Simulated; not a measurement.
# Rh3Ge2Ca4, a composed functional: a self-consistent calculation at fixed positions

Program: an electronic-structure code (development build), plane waves with its own PAW datasets. The cell is a crystal's, with a point defect. It was generated, and needn't be a real material.

## Input

Lengths are in Å, energies in eV and positions fractional. Keys for the starting density, mixing and convergence are left out.

```yaml
crystal:
  lattice:
    - [-4.889199, -0.003671, 2.681474]
    - [0.011082, 0.066093, 5.382899]
    - [0.061724, 7.669333, 2.782486]
  atoms:
    - { symbol: Rh, position: [0.815848, 0.568474, 0.228904] }
    - { symbol: Rh, position: [0.190693, 0.59794, 0.764107] }
    - { symbol: Rh, position: [0.63083, 0.669657, 0.767996] }
    - { symbol: Ge, position: [0.006209, 0.390021, 0.994781] }
    - { symbol: Ge, position: [0.464914, 0.627564, 0.479019] }
    - { symbol: Ca, position: [0.882457, 0.945299, 0.424351] }
    - { symbol: Ca, position: [0.132252, 0.236203, 0.576368] }
    - { symbol: Ca, position: [0.681532, 0.007931, 0.904059] }
    - { symbol: Ca, position: [0.331833, 0.674142, 0.077709] }
kpoints:
  mp_grid: { grid: [2, 3, 1], shift: [0, 0, 0] }
magnetization:
  spin_polarized: false
scf:
  occupations: { method: gaussian, width: 0.0384 }
hamiltonian:
  pseudopotentials: { kind: paw }
  xc:
    exchange: pbe
    correlation: pbe
    exx: { coeff: 0.347, omega: 0.24 }
basis:
  ecutwfc: 420
```

## Result

The hybrid ran on the mesh above. Its free energy and density were then corrected to a 4×4×3 mesh, by adding the change that a PBE run showed between the two meshes.

- Free energy: -35085.1712 eV per cell, -3898.3524 eV per atom (its zero depends on the PAW datasets)
- Valence electrons: 119
- k-points at the start of the run: 4
- Spin: not polarised

Electrons near each atom are the smooth valence density's integral over a sphere (radii in Å: Rh 1.40, Ge 1.40, Ca 1.40). The spheres may overlap, only waves up to 11 Å⁻¹ are summed, and the values aren't ionic charges.

| Atom | Electrons |
|---|---|
| Rh 1 | 16.45 |
| Rh 2 | 16.59 |
| Rh 3 | 16.41 |
| Ge 4 | 13.43 |
| Ge 5 | 12.90 |
| Ca 6 | 8.45 |
| Ca 7 | 8.45 |
| Ca 8 | 8.63 |
| Ca 9 | 8.49 |

Long-wave Fourier components of the smooth valence density, as its integral over the cell times exp(-iG·r), in electrons:

| h k l | d, Å | Re | Im |
|---|---|---|---|
| 0 0 1 | 7.634 | 4.81 | 15.4 |
| 1 0 0 | 4.894 | 5.37 | 6.98 |
| 0 1 1 | 4.549 | -13.2 | -4.86 |
| 1 1 1 | 4.517 | -23.6 | 1.02 |
| 1 1 0 | 4.482 | -7.90 | -14.7 |
| 0 1 0 | 4.477 | -36.1 | 28.2 |
| 1 0 -1 | 4.148 | -4.46 | 11.9 |
| 1 0 1 | 4.093 | 20.5 | -4.01 |
| 0 0 2 | 3.817 | -2.17 | 6.08 |
| 0 1 2 | 3.512 | 9.52 | -10.8 |
| 1 1 2 | 3.481 | -1.84 | 0.43 |
| 1 1 -1 | 3.432 | -6.01 | 2.66 |
| 0 1 -1 | 3.414 | -2.29 | -1.84 |
| 1 0 -2 | 3.032 | 14.0 | -7.23 |

This state isn't known to be the ground state.
